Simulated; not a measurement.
# FeSnAg2S4, a composed functional: a self-consistent calculation at fixed positions

Program: an electronic-structure code (development build), plane waves with its own PAW datasets. The cell matches entry 1008963 of the Crystallography Open Database, at 1.024 times its volume per atom.

## Input

Lengths are in Å, energies in eV and positions fractional. Keys for the starting density, mixing and convergence are left out.

```yaml
crystal:
  lattice:
    - [0.0, 5.786321, 0.0]
    - [5.786321, 0.0, 0.0]
    - [2.89316, 2.89316, -5.524223]
  atoms:
    - { symbol: Fe, position: [0.0, 0.0, 0.0] }
    - { symbol: Sn, position: [0.5, 0.5, 0.0] }
    - { symbol: Ag, position: [0.25, 0.75, 0.5] }
    - { symbol: Ag, position: [0.75, 0.25, 0.5] }
    - { symbol: S, position: [0.377, 0.377, 0.736] }
    - { symbol: S, position: [0.623, 0.113, 0.264] }
    - { symbol: S, position: [0.887, 0.887, 0.736] }
    - { symbol: S, position: [0.113, 0.623, 0.264] }
kpoints:
  mp_grid: { grid: [4, 4, 3], shift: [0.0, 0.0, 0.5] }
magnetization:
  spin_polarized: false
scf:
  occupations: { method: fermi_dirac }
  lower_state_search: "off"
hamiltonian:
  pseudopotentials: { kind: paw }
  xc: { exchange: r2scan, correlation: pbe }
basis:
  ecutwfc: 500
```

## Result

- Free energy: -29353.8988 eV per cell, -3669.2374 eV per atom (its zero depends on the PAW datasets)
- Energy extrapolated to zero smearing: -29353.7654 eV per cell
- Valence electrons: 92
- k-points at the start of the run: 17
- Spin: not polarised

Electrons near each atom are the smooth valence density's integral over a sphere (radii in Å: Fe 1.40, Sn 1.40, Ag 1.40, S 1.32). The spheres may overlap, only waves up to 11 Å⁻¹ are summed, and the values aren't ionic charges.

| Atom | Electrons |
|---|---|
| Fe 1 | 15.15 |
| Sn 2 | 12.09 |
| Ag 3 | 18.23 |
| Ag 4 | 18.23 |
| S 5 | 5.40 |
| S 6 | 5.40 |
| S 7 | 5.40 |
| S 8 | 5.40 |

Long-wave Fourier components of the smooth valence density, as its integral over the cell times exp(-iG·r), in electrons:

| h k l | d, Å | Re | Im |
|---|---|---|---|
| 0 0 1 | 5.524 | -9.23 | 0.00 |
| 0 1 0 | 5.126 | 3.27 | 0.00 |
| 1 0 0 | 5.126 | 3.27 | 0.00 |
| 0 1 1 | 5.126 | 3.27 | 0.00 |
| 1 0 1 | 5.126 | 3.27 | 0.00 |
| 1 1 1 | 4.091 | -7.15 | 0.00 |
| 1 -1 0 | 4.091 | -7.15 | 0.00 |
| 1 1 0 | 3.288 | 47.4 | 12.1 |
| 1 1 2 | 3.288 | 47.4 | -12.1 |
| 1 -1 1 | 3.288 | 47.4 | 12.1 |
| 1 -1 -1 | 3.288 | 47.4 | -12.1 |
| 0 1 2 | 3.107 | 3.05 | 0.00 |
| 0 1 -1 | 3.107 | 3.05 | 0.00 |
| 1 0 2 | 3.107 | 3.05 | 0.00 |

This state isn't known to be the ground state.
